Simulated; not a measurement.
# Ba8Ag8Bi8, a composed functional: a self-consistent calculation at fixed positions

Program: an electronic-structure code (development build), plane waves with its own PAW datasets. The cell is disordered. It was generated, and needn't be a real material.

## Input

Lengths are in Å, energies in eV and positions fractional. Keys for the starting density, mixing and convergence are left out.

```yaml
crystal:
  lattice:
    - [10.068494, -0.471396, -0.014071]
    - [-0.10391, 9.81053, -2.005741]
    - [0.305256, -0.992337, 8.245999]
  atoms:
    - { symbol: Ba, position: [0.967457, 0.350788, 0.675904] }
    - { symbol: Ba, position: [0.952833, 0.605981, 0.433012] }
    - { symbol: Ba, position: [0.723612, 0.847899, 0.381282] }
    - { symbol: Ba, position: [0.228165, 0.364172, 0.363909] }
    - { symbol: Ba, position: [0.145269, 0.033339, 0.679451] }
    - { symbol: Ba, position: [0.748364, 0.50882, 0.041285] }
    - { symbol: Ba, position: [0.967969, 0.034336, 0.187956] }
    - { symbol: Ba, position: [0.316057, 0.99829, 0.259627] }
    - { symbol: Ag, position: [0.155846, 0.799062, 0.935251] }
    - { symbol: Ag, position: [0.477263, 0.877725, 0.888333] }
    - { symbol: Ag, position: [0.715614, 0.744778, 0.720177] }
    - { symbol: Ag, position: [0.420183, 0.734634, 0.349934] }
    - { symbol: Ag, position: [0.547398, 0.188965, 0.008453] }
    - { symbol: Ag, position: [0.791714, 0.310755, 0.275872] }
    - { symbol: Ag, position: [0.821621, 0.044167, 0.78063] }
    - { symbol: Ag, position: [0.472703, 0.091445, 0.653323] }
    - { symbol: Bi, position: [0.411503, 0.526787, 0.749059] }
    - { symbol: Bi, position: [0.182765, 0.531167, 0.986145] }
    - { symbol: Bi, position: [0.589217, 0.512222, 0.439679] }
    - { symbol: Bi, position: [0.241801, 0.701929, 0.598497] }
    - { symbol: Bi, position: [0.016408, 0.304254, 0.044796] }
    - { symbol: Bi, position: [0.637359, 0.342621, 0.660584] }
    - { symbol: Bi, position: [0.429355, 0.461928, 0.103839] }
    - { symbol: Bi, position: [0.607878, 0.124172, 0.342798] }
kpoints:
  mp_grid: { grid: [2, 2, 3], shift: [0.5, 0.5, 0.0] }
magnetization:
  spin_polarized: false
scf:
  occupations: { method: fermi_dirac }
  lower_state_search: "off"
hamiltonian:
  pseudopotentials: { kind: paw }
  xc: { exchange: { b88: 0.21, pbe: 0.79 }, correlation: pbesol }
basis:
  ecutwfc: 420
```

## Result

- Free energy: -207926.4650 eV per cell, -8663.6027 eV per atom (its zero depends on the PAW datasets)
- Energy extrapolated to zero smearing: -207926.2043 eV per cell
- Valence electrons: 352
- k-points at the start of the run: 6
- Spin: not polarised

Electrons near each atom are the smooth valence density's integral over a sphere (radii in Å: Ba 1.40, Ag 1.40, Bi 1.40). The spheres may overlap, only waves up to 11 Å⁻¹ are summed, and the values aren't ionic charges.

| Atom | Electrons |
|---|---|
| Ba 1 | 7.46 |
| Ba 2 | 7.45 |
| Ba 3 | 7.44 |
| Ba 4 | 7.47 |
| Ba 5 | 7.38 |
| Ba 6 | 7.45 |
| Ba 7 | 7.41 |
| Ba 8 | 7.44 |
| Ag 9 | 18.07 |
| Ag 10 | 17.89 |
| Ag 11 | 17.97 |
| Ag 12 | 18.07 |
| Ag 13 | 17.94 |
| Ag 14 | 18.17 |
| Ag 15 | 17.93 |
| Ag 16 | 17.99 |
| Bi 17 | 12.92 |
| Bi 18 | 12.97 |
| Bi 19 | 12.96 |
| Bi 20 | 13.02 |
| Bi 21 | 13.05 |
| Bi 22 | 13.02 |
| Bi 23 | 13.00 |
| Bi 24 | 13.04 |

Long-wave Fourier components of the smooth valence density, as the integral over the cell of the density times exp(-iG·r), in electrons:

| h k l | d, Å | Re | Im |
|---|---|---|---|
| 1 0 0 | 10.061 | -59.3 | 12.7 |
| 0 1 0 | 9.491 | -7.96 | -5.02 |
| 0 0 1 | 7.883 | 7.56 | 22.6 |
| 0 1 -1 | 7.296 | 31.9 | -34.8 |
| 1 -1 0 | 7.066 | -48.2 | 17.0 |
| 1 1 0 | 6.753 | 38.4 | 5.90 |
| 1 0 1 | 6.280 | 19.2 | -27.1 |
| 1 0 -1 | 6.132 | 17.3 | -15.4 |
| 1 -1 1 | 6.075 | -12.7 | 17.4 |
| 1 1 -1 | 5.751 | 22.9 | 24.9 |
| 0 1 1 | 5.300 | -21.5 | 11.8 |
| 2 0 0 | 5.030 | 11.0 | -9.39 |
| 0 2 -1 | 4.785 | -3.80 | 15.8 |
| 0 2 0 | 4.745 | -7.01 | -0.45 |

This state isn't known to be the ground state.
